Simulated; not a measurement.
# F6CdTi, B3LYP5: a self-consistent calculation at fixed positions

Program: an electronic-structure code (development build), plane waves with its own PAW datasets. The cell is strained, with displaced atoms. It was generated, and needn't be a real material.

## Input

Lengths are in Å, energies in eV and positions fractional. Keys for the starting density, mixing and convergence are left out.

```yaml
crystal:
  lattice:
    - [5.318944, -0.122045, 0.01375]
    - [-2.765166, 4.604349, 0.001294]
    - [-2.682569, 1.583788, 4.768937]
  atoms:
    - { symbol: F, position: [0.392677, 0.974386, 0.207098] }
    - { symbol: F, position: [0.031546, 0.213444, 0.202659] }
    - { symbol: F, position: [0.779708, 0.603638, 0.211744] }
    - { symbol: F, position: [0.621488, 0.033454, 0.789093] }
    - { symbol: F, position: [0.951055, 0.785848, 0.789818] }
    - { symbol: F, position: [0.205989, 0.395632, 0.78082] }
    - { symbol: Cd, position: [0.007183, 0.005769, 0.00118] }
    - { symbol: Ti, position: [0.507123, 0.500489, 0.495525] }
kpoints:
  mp_grid: { grid: [3, 3, 2], shift: [0, 0, 0] }
magnetization:
  spin_polarized: false
scf:
  occupations: { method: fermi_dirac }
hamiltonian:
  pseudopotentials: { kind: paw }
  xc: b3lyp5
basis:
  ecutwfc: 420
```

## Result

The hybrid ran on the mesh above. Its free energy and density were then corrected to a 4×4×4 mesh, by adding the change that a BLYP run showed between the two meshes.

- Free energy: -15619.8234 eV per cell, -1952.4779 eV per atom (its zero depends on the PAW datasets)
- Valence electrons: 74
- k-points at the start of the run: 10
- Spin: not polarised

Electrons near each atom are the smooth valence density's integral over a sphere (radii in Å: F 0.96, Cd 1.40, Ti 1.40). The spheres may overlap, only waves up to 11 Å⁻¹ are summed, and the values aren't ionic charges.

| Atom | Electrons |
|---|---|
| F 1 | 6.74 |
| F 2 | 6.74 |
| F 3 | 6.72 |
| F 4 | 6.74 |
| F 5 | 6.73 |
| F 6 | 6.75 |
| Cd 7 | 20.47 |
| Ti 8 | 9.82 |

Long-wave Fourier components of the smooth valence density, as the integral over the cell of the density times exp(-iG·r), in electrons:

| h k l | d, Å | Re | Im |
|---|---|---|---|
| 0 0 1 | 4.773 | 17.1 | -0.18 |
| 1 -1 -1 | 4.447 | 14.1 | 0.44 |
| 0 1 0 | 4.323 | 12.6 | -0.88 |
| 1 0 0 | 4.298 | 13.0 | 0.88 |
| 1 -1 0 | 3.923 | 23.5 | 0.26 |
| 0 1 1 | 3.840 | 22.9 | -0.69 |
| 1 0 -1 | 3.797 | 23.6 | -1.53 |
| 1 -1 -2 | 2.840 | 21.2 | -1.10 |
| 1 0 1 | 2.809 | 21.5 | 0.22 |
| 0 1 -1 | 2.806 | 22.7 | -0.64 |
| 1 -2 -1 | 2.684 | 4.43 | -0.35 |
| 2 -1 -1 | 2.657 | 4.89 | -1.10 |
| 1 1 0 | 2.579 | 4.02 | -1.24 |
| 1 -1 1 | 2.446 | 0.35 | 0.14 |

This state isn't known to be the ground state.
